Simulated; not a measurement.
# Os2Cl2O2H2, a composed functional: a self-consistent calculation at fixed positions

Program: an electronic-structure code (development build), plane waves with its own PAW datasets. The cell is a known structure type with other elements put in, then strained and with its atoms displaced. It was generated, and needn't be a real material.

## Input

Lengths are in Å, energies in eV and positions fractional. Keys for the starting density, mixing and convergence are left out.

```yaml
crystal:
  lattice:
    - [1.753358, 3.099741, -0.019022]
    - [-1.745171, 3.095014, -0.010657]
    - [-0.023473, -0.04808, 9.982588]
  atoms:
    - { symbol: Os, position: [0.329187, 0.325818, 0.999304] }
    - { symbol: Os, position: [0.656868, 0.658767, 0.499255] }
    - { symbol: Cl, position: [0.349677, 0.335316, 0.338179] }
    - { symbol: Cl, position: [0.658123, 0.68149, 0.836628] }
    - { symbol: O, position: [0.996922, 0.001384, 0.095203] }
    - { symbol: O, position: [0.995135, 0.007497, 0.598185] }
    - { symbol: H, position: [0.996055, 0.996388, 0.997164] }
    - { symbol: H, position: [0.99916, 0.992366, 0.500454] }
kpoints:
  mp_grid: { grid: [6, 6, 2], shift: [0.0, 0.0, 0.5] }
magnetization:
  spin_polarized: false
scf:
  occupations: { method: gaussian, width: 0.0168 }
  lower_state_search: "off"
hamiltonian:
  pseudopotentials: { kind: paw }
  xc: { exchange: pbe, correlation: lyp }
basis:
  ecutwfc: 420
```

## Result

- Free energy: -26062.9286 eV per cell, -3257.8661 eV per atom (its zero depends on the PAW datasets)
- Energy extrapolated to zero smearing: -26062.9286 eV per cell
- Valence electrons: 60
- k-points at the start of the run: 36
- Spin: not polarised

Electrons near each atom are the smooth valence density's integral over a sphere (radii in Å: Os 1.40, Cl 1.28, O 0.95, H 0.66). The spheres may overlap, only waves up to 11 Å⁻¹ are summed, and the values aren't ionic charges.

| Atom | Electrons |
|---|---|
| Os 1 | 14.62 |
| Os 2 | 14.61 |
| Cl 3 | 6.20 |
| Cl 4 | 6.19 |
| O 5 | 5.77 |
| O 6 | 5.77 |
| H 7 | 1.12 |
| H 8 | 1.12 |

Long-wave Fourier components of the smooth valence density, as its integral over the cell times exp(-iG·r), in electrons:

| h k l | d, Å | Re | Im |
|---|---|---|---|
| 0 0 1 | 9.982 | 0.01 | 0.14 |
| 0 0 2 | 4.991 | 25.8 | -0.24 |
| 0 0 3 | 3.327 | 0.23 | -0.16 |
| 1 1 0 | 3.097 | -2.26 | -0.53 |
| 1 0 0 | 3.050 | -3.50 | -0.09 |
| 0 1 0 | 3.043 | -2.50 | -0.47 |
| 1 1 -1 | 2.966 | -6.71 | 13.0 |
| 1 1 1 | 2.950 | 3.34 | 12.3 |
| 1 0 -1 | 2.924 | 5.37 | -12.5 |
| 0 1 -1 | 2.911 | 5.73 | -12.4 |
| 0 1 1 | 2.910 | -3.77 | -11.7 |
| 1 0 1 | 2.909 | -3.72 | -12.1 |
| 1 1 -2 | 2.643 | -2.43 | 9.24 |
| 1 1 2 | 2.620 | -2.84 | -10.6 |

This state isn't known to be the ground state.
